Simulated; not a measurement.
# Se6Ag6Bi, LDA: a self-consistent calculation at fixed positions

Program: an electronic-structure code (development build), plane waves with its own PAW datasets. The system is an isolated atom, molecule or cluster in a periodic box.

## Input

Lengths are in Å, energies in eV and positions fractional. Keys for the starting density, mixing and convergence are left out.

```yaml
crystal:
  lattice:
    - [15.037365, 0.0, 0.0]
    - [0.0, 16.46062, 0.0]
    - [0.0, 0.0, 17.204052]
  atoms:
    - { symbol: Se, position: [0.355178467, 0.505832422, 0.380368255] }
    - { symbol: Se, position: [0.613537432, 0.443471783, 0.36935517] }
    - { symbol: Ag, position: [0.482395714, 0.467829806, 0.271791529] }
    - { symbol: Bi, position: [0.495899375, 0.500591433, 0.494211927] }
    - { symbol: Se, position: [0.55204128, 0.67193468, 0.470495915] }
    - { symbol: Se, position: [0.448799593, 0.331927421, 0.519258367] }
    - { symbol: Ag, position: [0.310953137, 0.352560855, 0.419202511] }
    - { symbol: Se, position: [0.382792236, 0.55709349, 0.622352628] }
    - { symbol: Ag, position: [0.427739268, 0.715933198, 0.587648648] }
    - { symbol: Ag, position: [0.57205192, 0.284066802, 0.409924335] }
    - { symbol: Se, position: [0.642337713, 0.493388659, 0.614353063] }
    - { symbol: Ag, position: [0.689046863, 0.649323932, 0.573097439] }
    - { symbol: Ag, position: [0.520816527, 0.536561612, 0.728208471] }
kpoints:
  mp_grid: { grid: [1, 1, 1], shift: [0.0, 0.0, 0.0] }
magnetization:
  spin_polarized: false
scf:
  occupations: { method: fermi_dirac }
  lower_state_search: "off"
hamiltonian:
  pseudopotentials: { kind: paw }
  xc: lda
total_charge: -1
basis:
  ecutwfc: 420
```

## Result

- Free energy: -89124.2412 eV per cell, -6855.7109 eV per atom (its zero depends on the PAW datasets)
- Energy extrapolated to zero smearing: -89124.0108 eV per cell
- Valence electrons: 226
- k-points at the start of the run: 1
- Spin: not polarised

Electrons near each atom are the smooth valence density's integral over a sphere (radii in Å: Se 1.40, Ag 1.40, Bi 1.40). The spheres may overlap, only waves up to 11 Å⁻¹ are summed, and the values aren't ionic charges.

| Atom | Electrons |
|---|---|
| Se 1 | 14.83 |
| Se 2 | 14.82 |
| Ag 3 | 17.89 |
| Bi 4 | 12.63 |
| Se 5 | 14.78 |
| Se 6 | 14.81 |
| Ag 7 | 17.87 |
| Se 8 | 14.79 |
| Ag 9 | 17.82 |
| Ag 10 | 17.84 |
| Se 11 | 14.78 |
| Ag 12 | 17.85 |
| Ag 13 | 17.83 |

Long-wave Fourier components of the smooth valence density, as its integral over the cell times exp(-iG·r), in electrons:

| h k l | d, Å | Re | Im |
|---|---|---|---|
| 0 0 1 | 17.204 | -162 | -3.55 |
| 0 1 0 | 16.461 | -158 | 0.86 |
| 1 0 0 | 15.037 | -172 | -0.35 |
| 0 1 1 | 11.894 | 60.7 | 1.64 |
| 0 1 -1 | 11.894 | 147 | -3.53 |
| 1 0 1 | 11.322 | 108 | 3.12 |
| 1 0 -1 | 11.322 | 131 | -2.32 |
| 1 1 0 | 11.102 | 107 | 0.01 |
| 1 -1 0 | 11.102 | 133 | 1.25 |
| 1 1 1 | 9.328 | -16.7 | -1.57 |
| 1 1 -1 | 9.328 | -105 | 1.19 |
| 1 -1 1 | 9.328 | -106 | -3.73 |
| 1 -1 -1 | 9.328 | -71.0 | 1.35 |
| 0 0 2 | 8.602 | 46.4 | 4.12 |

This state isn't known to be the ground state.
